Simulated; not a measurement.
# PrSi2Co3, r2SCAN: a self-consistent calculation at fixed positions

Program: an electronic-structure code (development build), plane waves with its own PAW datasets. The cell is disordered. It was generated, and needn't be a real material.

## Input

Lengths are in Å, energies in eV and positions fractional. Keys for the starting density, mixing and convergence are left out.

```yaml
crystal:
  lattice:
    - [4.713266, 0.453962, 0.837849]
    - [0.154289, 4.848842, 0.823637]
    - [-0.186083, -0.77659, 4.365731]
  atoms:
    - { symbol: Pr, position: [0.044992, 0.487764, 0.147522] }
    - { symbol: Si, position: [0.286472, 0.18372, 0.612412] }
    - { symbol: Si, position: [0.703307, 0.089762, 0.313118] }
    - { symbol: Co, position: [0.53603, 0.645162, 0.579389] }
    - { symbol: Co, position: [0.89796, 0.952515, 0.76093] }
    - { symbol: Co, position: [0.371506, 0.929795, 0.042898] }
kpoints:
  mp_grid: { grid: [4, 4, 4], shift: [0.5, 0.5, 0.0] }
magnetization:
  spin_polarized: false
scf:
  occupations: { method: fermi_dirac }
  lower_state_search: standard
hamiltonian:
  pseudopotentials: { kind: paw }
  xc: r2scan
basis:
  ecutwfc: 500
```

## Result

- Free energy: -23618.5461 eV per cell, -3936.4244 eV per atom (its zero depends on the PAW datasets)
- Energy extrapolated to zero smearing: -23618.3212 eV per cell
- Valence electrons: 72
- k-points at the start of the run: 32
- Spin: not polarised

Electrons near each atom are the smooth valence density's integral over a sphere (radii in Å: Pr 1.40, Si 1.40, Co 1.39). The spheres may overlap, only waves up to 11 Å⁻¹ are summed, and the values aren't ionic charges.

| Atom | Electrons |
|---|---|
| Pr 1 | 10.47 |
| Si 2 | 3.59 |
| Si 3 | 3.61 |
| Co 4 | 16.39 |
| Co 5 | 16.66 |
| Co 6 | 16.76 |

Long-wave Fourier components of the smooth valence density, as its integral over the cell times exp(-iG·r), in electrons:

| h k l | d, Å | Re | Im |
|---|---|---|---|
| 0 1 0 | 4.861 | 12.8 | 18.4 |
| 1 0 0 | 4.720 | -5.57 | -1.02 |
| 0 0 1 | 4.408 | 4.80 | 10.4 |
| 1 1 0 | 3.683 | 1.31 | -11.7 |
| 1 0 1 | 3.427 | -3.78 | -9.94 |
| 0 1 -1 | 3.310 | 22.6 | -12.4 |
| 0 1 1 | 3.222 | 7.29 | 7.14 |
| 1 -1 0 | 3.151 | 4.63 | 10.1 |
| 1 0 -1 | 3.049 | 17.6 | -13.8 |
| 1 1 1 | 2.930 | -16.3 | 13.8 |
| 1 1 -1 | 2.733 | -3.94 | -13.9 |
| 1 -1 1 | 2.687 | -27.4 | 13.5 |
| 1 -1 -1 | 2.455 | -12.6 | -29.9 |
| 0 2 0 | 2.430 | 17.1 | 3.87 |

This state isn't known to be the ground state.
